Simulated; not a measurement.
# TeNi3I6, r2SCAN: a self-consistent calculation at fixed positions

Program: an electronic-structure code (development build), plane waves with its own PAW datasets. The cell is a known structure type with other elements put in, then strained and with its atoms displaced. It was generated, and needn't be a real material.

## Input

Lengths are in Å, energies in eV and positions fractional. Keys for the starting density, mixing and convergence are left out.

```yaml
crystal:
  lattice:
    - [3.608839, 6.35829, -0.103795]
    - [-3.6491, 6.381535, -0.153139]
    - [-3.591356, 2.001672, 6.197474]
  atoms:
    - { symbol: Te, position: [0.695927, 0.592009, 0.118049] }
    - { symbol: Ni, position: [0.536043, 0.953712, 0.541454] }
    - { symbol: Ni, position: [0.190046, 0.57789, 0.657736] }
    - { symbol: Ni, position: [0.001012, 0.991444, 0.046396] }
    - { symbol: I, position: [0.933609, 0.461279, 0.870384] }
    - { symbol: I, position: [0.614938, 0.030443, 0.883748] }
    - { symbol: I, position: [0.329337, 0.748742, 0.852149] }
    - { symbol: I, position: [0.41344, 0.763126, 0.337481] }
    - { symbol: I, position: [0.803019, 0.07563, 0.37322] }
    - { symbol: I, position: [0.114961, 0.450789, 0.369328] }
kpoints:
  mp_grid: { grid: [3, 4, 3], shift: [0.0, 0.5, 0.5] }
magnetization:
  spin_polarized: false
scf:
  occupations: { method: fermi_dirac, width: 0.1172 }
  lower_state_search: "off"
hamiltonian:
  pseudopotentials: { kind: paw }
  xc: r2scan
basis:
  ecutwfc: 500
```

## Result

- Free energy: -69693.9248 eV per cell, -6969.3925 eV per atom (its zero depends on the PAW datasets)
- Energy extrapolated to zero smearing: -69693.6752 eV per cell
- Valence electrons: 172
- k-points at the start of the run: 18
- Spin: not polarised

Electrons near each atom are the smooth valence density's integral over a sphere (radii in Å: Te 1.40, Ni 1.38, I 1.40). The spheres may overlap, only waves up to 11 Å⁻¹ are summed, and the values aren't ionic charges.

| Atom | Electrons |
|---|---|
| Te 1 | 14.23 |
| Ni 2 | 17.18 |
| Ni 3 | 17.20 |
| Ni 4 | 17.09 |
| I 5 | 15.15 |
| I 6 | 15.17 |
| I 7 | 15.14 |
| I 8 | 15.11 |
| I 9 | 15.12 |
| I 10 | 15.09 |

Long-wave Fourier components of the smooth valence density, as its integral over the cell times exp(-iG·r), in electrons:

| h k l | d, Å | Re | Im |
|---|---|---|---|
| 0 0 1 | 6.261 | 2.58 | 2.61 |
| 1 1 0 | 6.106 | -5.26 | 1.70 |
| 1 0 0 | 5.948 | 0.72 | 0.22 |
| 0 1 1 | 5.933 | -4.57 | -4.50 |
| 0 1 0 | 5.324 | 6.91 | 31.5 |
| 1 0 -1 | 5.246 | 1.31 | 22.5 |
| 1 1 1 | 5.171 | 2.87 | -34.1 |
| 1 1 -1 | 3.856 | 34.4 | -8.32 |
| 1 0 1 | 3.747 | 30.8 | 11.2 |
| 0 1 2 | 3.712 | 38.3 | -0.43 |
| 1 2 1 | 3.673 | 20.8 | -4.87 |
| 2 1 0 | 3.654 | 18.5 | 2.35 |
| 1 -1 -1 | 3.629 | 24.1 | 3.07 |
| 0 1 -1 | 3.276 | 6.56 | 6.51 |

This state isn't known to be the ground state.
